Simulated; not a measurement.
# Ni4P4Nd2, PBE +U: a self-consistent calculation at fixed positions

Program: an electronic-structure code (development build), plane waves with its own PAW datasets. The cell is a known structure type with other elements put in, at an estimated volume. It was generated, and needn't be a real material.

## Input

Lengths are in Å, energies in eV and positions fractional. Keys for the starting density, mixing and convergence are left out.

```yaml
crystal:
  lattice:
    - [3.90138229, 3.90138229, 0.0]
    - [-3.90138229, 3.90138229, 0.0]
    - [1.95069114, 1.95069114, -4.68570536]
  atoms:
    - { symbol: Ni, position: [0.0, 0.75, 0.5], spin: 2.0 }
    - { symbol: Ni, position: [0.5, 0.25, 0.5], spin: 2.0 }
    - { symbol: Ni, position: [0.0, 0.25, 0.5], spin: 2.0 }
    - { symbol: Ni, position: [0.5, 0.75, 0.5], spin: 2.0 }
    - { symbol: P, position: [0.375, 0.0, 0.25] }
    - { symbol: P, position: [0.875, 0.5, 0.25] }
    - { symbol: P, position: [0.125, 0.5, 0.75] }
    - { symbol: P, position: [0.625, 0.0, 0.75] }
    - { symbol: Nd, position: [0.0, 0.0, 0.0], spin: 3.0 }
    - { symbol: Nd, position: [0.5, 0.5, 0.0], spin: 3.0 }
kpoints:
  mp_grid: { grid: [4, 3, 4], shift: [0.0, 0.5, 0.0] }
magnetization:
  spin_polarized: true
scf:
  occupations: { method: fermi_dirac }
hamiltonian:
  pseudopotentials: { kind: paw }
  xc: pbe
  hubbard:
    projectors: all-electron-ortho-atomic
    sites:
      - { species: Nd, l: f, u_eff: 7.22 }
      - { species: Ni, l: d, u_eff: 1.55 }
basis:
  ecutwfc: 420
```

## Result

- Free energy: -41048.9505 eV per cell, -4104.8950 eV per atom (its zero depends on the PAW datasets)
- Energy extrapolated to zero smearing: -41048.8999 eV per cell
- Valence electrons: 120
- k-points at the start of the run: 26 (the crystal's symmetry wasn't imposed)
- Spin: collinear
- Total spin moment of the cell: about 6.1 μB

Electrons near each atom are the smooth valence density's integral over a sphere (radii in Å: Ni 1.38, P 1.39, Nd 1.40). The spheres may overlap, only waves up to 11 Å⁻¹ are summed, and the values aren't ionic charges. The spin moments are the program's own, from other spheres that don't overlap.

| Atom | Electrons | Spin moment, μB |
|---|---|---|
| Ni 1 | 18.23 | -0.01 |
| Ni 2 | 18.23 | -0.01 |
| Ni 3 | 18.23 | -0.01 |
| Ni 4 | 18.23 | -0.01 |
| P 5 | 5.02 | -0.01 |
| P 6 | 5.02 | -0.01 |
| P 7 | 5.02 | -0.01 |
| P 8 | 5.02 | -0.01 |
| Nd 9 | 11.60 | 3.00 |
| Nd 10 | 11.60 | 3.00 |

Long-wave Fourier components of the smooth valence density, as its integral over the cell times exp(-iG·r), in electrons:

| h k l | d, Å | Re | Im |
|---|---|---|---|
| 0 0 1 | 4.686 | -44.0 | 0.00 |
| 1 -1 0 | 3.602 | 9.05 | 0.00 |
| 1 1 0 | 3.602 | 9.05 | 0.00 |
| 1 -1 1 | 3.602 | 9.05 | 0.00 |
| 1 1 1 | 3.602 | 9.05 | 0.00 |
| 0 2 0 | 2.759 | -35.1 | 0.00 |
| 2 0 1 | 2.759 | -35.2 | 0.00 |
| 1 1 -1 | 2.438 | 12.3 | 0.00 |
| 1 -1 -1 | 2.438 | 12.3 | 0.00 |
| 1 1 2 | 2.438 | 12.3 | 0.00 |
| 1 -1 2 | 2.438 | 12.3 | 0.00 |
| 2 0 0 | 2.377 | 56.9 | 0.00 |
| 0 2 1 | 2.377 | 56.9 | 0.00 |
| 0 2 -1 | 2.377 | 56.9 | 0.00 |

This state isn't known to be the ground state. An open f shell has many self-consistent states, and a run often ends in a higher one.
